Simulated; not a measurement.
# NBa2H, HSE06: a self-consistent calculation at fixed positions

Program: an electronic-structure code (development build), plane waves with its own PAW datasets. The cell is a crystal's, with a point defect. It was generated, and needn't be a real material.

## Input

Lengths are in Å, energies in eV and positions fractional. Keys for the starting density, mixing and convergence are left out.

```yaml
crystal:
  lattice:
    - [4.134494, 0.035012, -0.019518]
    - [-2.036925, 3.421966, 0.038458]
    - [-0.053331, -2.236752, 6.791873]
  atoms:
    - { symbol: "N", position: [0.511007, 0.007599, 0.502369] }
    - { symbol: Ba, position: [0.244858, 0.485199, 0.727794] }
    - { symbol: H, position: [0.740585, 0.494014, 0.280432] }
    - { symbol: Ba, position: [0.00971, 0.022305, 0.999702] }
kpoints:
  mp_grid: { grid: [3, 4, 2], shift: [0, 0, 0] }
magnetization:
  spin_polarized: false
scf:
  occupations: { method: fermi_dirac }
hamiltonian:
  pseudopotentials: { kind: paw }
  xc: hse06
basis:
  ecutwfc: 420
```

## Result

The hybrid ran on the mesh above. Its free energy and density were then corrected to a 5×6×3 mesh, by adding the change that a PBE run showed between the two meshes.

- Free energy: -12302.2547 eV per cell, -3075.5637 eV per atom (its zero depends on the PAW datasets)
- Valence electrons: 26
- k-points at the start of the run: 14
- Spin: not polarised

Electrons near each atom are the smooth valence density's integral over a sphere (radii in Å: N 1.02, Ba 1.40, H 0.66). The spheres may overlap, only waves up to 11 Å⁻¹ are summed, and the values aren't ionic charges.

| Atom | Electrons |
|---|---|
| N 1 | 4.34 |
| Ba 2 | 7.58 |
| H 3 | 0.49 |
| Ba 4 | 7.53 |

Long-wave Fourier components of the smooth valence density, as its integral over the cell times exp(-iG·r), in electrons:

| h k l | d, Å | Re | Im |
|---|---|---|---|
| 0 0 1 | 6.810 | 1.62 | 6.87 |
| 1 0 0 | 3.517 | 0.59 | -3.52 |
| 1 -1 0 | 3.475 | 0.71 | 3.87 |
| 0 0 2 | 3.405 | 3.19 | -0.82 |
| 0 1 -1 | 3.382 | 0.60 | 2.82 |
| 1 0 -1 | 3.370 | 2.90 | -0.17 |
| 1 -1 1 | 3.308 | 2.84 | -0.03 |
| 0 1 0 | 3.276 | 2.78 | -1.21 |
| 1 0 1 | 2.927 | 10.3 | 0.00 |
| 1 -1 -1 | 2.919 | 10.3 | -0.27 |
| 0 1 -2 | 2.831 | 9.76 | -0.73 |
| 1 0 -2 | 2.688 | 0.50 | 1.94 |
| 0 1 1 | 2.653 | 0.33 | -2.14 |
| 1 -1 2 | 2.643 | 0.30 | -1.56 |

This state isn't known to be the ground state.
